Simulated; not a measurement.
# Sn2HgNa6, a composed functional: a self-consistent calculation at fixed positions

Program: an electronic-structure code (development build), plane waves with its own PAW datasets. The cell is disordered. It was generated, and needn't be a real material.

## Input

Lengths are in Å, energies in eV and positions fractional. Keys for the starting density, mixing and convergence are left out.

```yaml
crystal:
  lattice:
    - [5.719242, 0.919872, -0.072577]
    - [-0.956294, 6.206852, 0.336806]
    - [0.359053, 0.660105, 7.478408]
  atoms:
    - { symbol: Sn, position: [0.744944, 0.96273, 0.717157] }
    - { symbol: Sn, position: [0.522407, 0.66452, 0.142225] }
    - { symbol: Hg, position: [0.558071, 0.197581, 0.071272] }
    - { symbol: Na, position: [0.969747, 0.916923, 0.189918] }
    - { symbol: Na, position: [0.237807, 0.824669, 0.81439] }
    - { symbol: Na, position: [0.115083, 0.314947, 0.877187] }
    - { symbol: Na, position: [0.381074, 0.169066, 0.462132] }
    - { symbol: Na, position: [0.62753, 0.482324, 0.710693] }
    - { symbol: Na, position: [0.891343, 0.379741, 0.337971] }
kpoints:
  mp_grid: { grid: [3, 3, 3], shift: [0.0, 0.0, 0.0] }
magnetization:
  spin_polarized: false
scf:
  occupations: { method: fermi_dirac }
  lower_state_search: "off"
hamiltonian:
  pseudopotentials: { kind: paw }
  xc: { exchange: pbe, correlation: lyp }
basis:
  ecutwfc: 420
```

## Result

- Free energy: -34764.9814 eV per cell, -3862.7757 eV per atom (its zero depends on the PAW datasets)
- Energy extrapolated to zero smearing: -34764.9294 eV per cell
- Valence electrons: 102
- k-points at the start of the run: 14
- Spin: not polarised

Electrons near each atom are the smooth valence density's integral over a sphere (radii in Å: Sn 1.40, Hg 1.40, Na 1.40). The spheres may overlap, only waves up to 11 Å⁻¹ are summed, and the values aren't ionic charges.

| Atom | Electrons |
|---|---|
| Sn 1 | 12.20 |
| Sn 2 | 12.15 |
| Hg 3 | 18.57 |
| Na 4 | 8.28 |
| Na 5 | 8.34 |
| Na 6 | 8.28 |
| Na 7 | 8.29 |
| Na 8 | 8.31 |
| Na 9 | 8.28 |

Long-wave Fourier components of the smooth valence density, as its integral over the cell times exp(-iG·r), in electrons:

| h k l | d, Å | Re | Im |
|---|---|---|---|
| 0 0 1 | 7.441 | 19.7 | -0.63 |
| 0 1 0 | 6.234 | 8.92 | -13.3 |
| 1 0 0 | 5.786 | -19.2 | 13.4 |
| 0 1 1 | 5.125 | -3.19 | 4.25 |
| 1 0 1 | 4.678 | -7.19 | 2.31 |
| 0 1 -1 | 4.494 | 6.63 | -3.80 |
| 1 0 -1 | 4.465 | -11.8 | -4.26 |
| 1 -1 0 | 4.242 | 0.53 | -5.52 |
| 1 1 0 | 4.240 | 5.36 | 5.10 |
| 1 1 1 | 3.900 | 7.34 | 5.61 |
| 1 -1 -1 | 3.775 | 5.20 | 2.25 |
| 0 0 2 | 3.720 | -15.0 | -10.9 |
| 1 -1 1 | 3.601 | -9.49 | 3.89 |
| 1 1 -1 | 3.500 | 10.3 | 7.71 |

This state isn't known to be the ground state.
